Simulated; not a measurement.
# SnSe4Cu2Cd, PBE: a self-consistent calculation at fixed positions

Program: an electronic-structure code (development build), plane waves with its own PAW datasets. The cell is a known structure type with other elements put in, at an estimated volume. It was generated, and needn't be a real material.

## Input

Lengths are in Å, energies in eV and positions fractional. Keys for the starting density, mixing and convergence are left out.

```yaml
crystal:
  lattice:
    - [0.0, 5.767911, 0.0]
    - [5.767911, 0.0, 0.0]
    - [2.883956, 2.883956, -5.649313]
  atoms:
    - { symbol: Sn, position: [0.5, 0.5, 0.0] }
    - { symbol: Se, position: [0.3973, 0.3973, 0.7236] }
    - { symbol: Se, position: [0.6027, 0.1209, 0.2764] }
    - { symbol: Se, position: [0.8791, 0.8791, 0.7236] }
    - { symbol: Se, position: [0.1209, 0.6027, 0.2764] }
    - { symbol: Cu, position: [0.75, 0.25, 0.5] }
    - { symbol: Cu, position: [0.25, 0.75, 0.5] }
    - { symbol: Cd, position: [0.0, 0.0, 0.0] }
kpoints:
  mp_grid: { grid: [4, 4, 3], shift: [0.5, 0.5, 0.5] }
magnetization:
  spin_polarized: false
scf:
  occupations: { method: gaussian, width: 0.0217 }
  lower_state_search: "off"
hamiltonian:
  pseudopotentials: { kind: paw }
  xc: pbe
basis:
  ecutwfc: 420
```

## Result

- Free energy: -49408.0018 eV per cell, -6176.0002 eV per atom (its zero depends on the PAW datasets)
- Energy extrapolated to zero smearing: -49408.0018 eV per cell
- Valence electrons: 136
- k-points at the start of the run: 16
- Spin: not polarised

Electrons near each atom are the smooth valence density's integral over a sphere (radii in Å: Sn 1.40, Se 1.40, Cu 1.40, Cd 1.40). The spheres may overlap, only waves up to 11 Å⁻¹ are summed, and the values aren't ionic charges.

| Atom | Electrons |
|---|---|
| Sn 1 | 12.39 |
| Se 2 | 15.17 |
| Se 3 | 15.17 |
| Se 4 | 15.17 |
| Se 5 | 15.17 |
| Cu 6 | 18.65 |
| Cu 7 | 18.65 |
| Cd 8 | 18.77 |

Long-wave Fourier components of the smooth valence density, as its integral over the cell times exp(-iG·r), in electrons:

| h k l | d, Å | Re | Im |
|---|---|---|---|
| 0 0 1 | 5.649 | -15.1 | 0.00 |
| 0 1 0 | 5.137 | 3.91 | 0.00 |
| 1 0 0 | 5.137 | 3.91 | 0.00 |
| 0 1 1 | 5.137 | 3.91 | 0.00 |
| 1 0 1 | 5.137 | 3.91 | 0.00 |
| 1 -1 0 | 4.079 | -6.66 | 0.00 |
| 1 1 1 | 4.079 | -6.66 | 0.00 |
| 1 1 0 | 3.307 | 53.4 | 45.5 |
| 1 1 2 | 3.307 | 53.4 | -45.5 |
| 1 -1 1 | 3.307 | 53.4 | 45.5 |
| 1 -1 -1 | 3.307 | 53.4 | -45.5 |
| 0 1 -1 | 3.154 | 7.72 | 0.00 |
| 1 0 -1 | 3.154 | 7.72 | 0.00 |
| 0 1 2 | 3.154 | 7.72 | 0.00 |

This state isn't known to be the ground state.
